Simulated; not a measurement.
# Cs2O6N2, r2SCAN: a self-consistent calculation at fixed positions

Program: an electronic-structure code (development build), plane waves with its own PAW datasets. The cell is a known structure type with other elements put in, at an estimated volume. It was generated, and needn't be a real material.

## Input

Lengths are in Å, energies in eV and positions fractional. Keys for the starting density, mixing and convergence are left out.

```yaml
crystal:
  lattice:
    - [5.80424, 0.0, 0.0]
    - [0.0, 5.30647, 0.0]
    - [0.0, 0.0, 4.914195]
  atoms:
    - { symbol: Cs, position: [0.0, 0.5, 0.6] }
    - { symbol: Cs, position: [0.5, 0.0, 0.4] }
    - { symbol: O, position: [0.0, 0.0, 0.26] }
    - { symbol: O, position: [0.5, 0.5, 0.74] }
    - { symbol: O, position: [0.19, 0.0, 0.87] }
    - { symbol: O, position: [0.81, 0.0, 0.87] }
    - { symbol: O, position: [0.69, 0.5, 0.13] }
    - { symbol: O, position: [0.31, 0.5, 0.13] }
    - { symbol: "N", position: [0.0, 0.0, 0.0] }
    - { symbol: "N", position: [0.5, 0.5, 0.0] }
kpoints:
  mp_grid: { grid: [3, 4, 4], shift: [0.0, 0.0, 0.0] }
magnetization:
  spin_polarized: false
scf:
  occupations: { method: fermi_dirac, width: 0.0693 }
  lower_state_search: "off"
hamiltonian:
  pseudopotentials: { kind: paw }
  xc: r2scan
basis:
  ecutwfc: 500
```

## Result

- Free energy: -15547.6128 eV per cell, -1554.7613 eV per atom (its zero depends on the PAW datasets)
- Energy extrapolated to zero smearing: -15547.6128 eV per cell
- Valence electrons: 64
- k-points at the start of the run: 18
- Spin: not polarised

Electrons near each atom are the smooth valence density's integral over a sphere (radii in Å: Cs 1.40, O 0.95, N 1.02). The spheres may overlap, only waves up to 11 Å⁻¹ are summed, and the values aren't ionic charges.

| Atom | Electrons |
|---|---|
| Cs 1 | 6.73 |
| Cs 2 | 6.73 |
| O 3 | 5.95 |
| O 4 | 5.95 |
| O 5 | 5.95 |
| O 6 | 5.95 |
| O 7 | 5.95 |
| O 8 | 5.95 |
| N 9 | 6.51 |
| N 10 | 6.51 |

Long-wave Fourier components of the smooth valence density, as its integral over the cell times exp(-iG·r), in electrons:

| h k l | d, Å | Re | Im |
|---|---|---|---|
| 0 0 1 | 4.914 | 12.6 | 0.00 |
| 1 1 0 | 3.916 | 15.4 | 0.00 |
| 1 -1 0 | 3.916 | 15.4 | 0.00 |
| 1 0 1 | 3.751 | 0.00 | 0.54 |
| 1 0 -1 | 3.751 | 0.00 | -0.54 |
| 0 1 1 | 3.606 | 0.00 | -0.38 |
| 0 1 -1 | 3.606 | 0.00 | 0.38 |
| 1 1 1 | 3.063 | 14.8 | 0.00 |
| 1 1 -1 | 3.063 | 14.8 | 0.00 |
| 1 -1 1 | 3.063 | 14.8 | 0.00 |
| 1 -1 -1 | 3.063 | 14.8 | 0.00 |
| 2 0 0 | 2.902 | 6.91 | 0.00 |
| 0 2 0 | 2.653 | 34.1 | 0.00 |
| 2 0 1 | 2.499 | -6.49 | 0.00 |

This state isn't known to be the ground state.
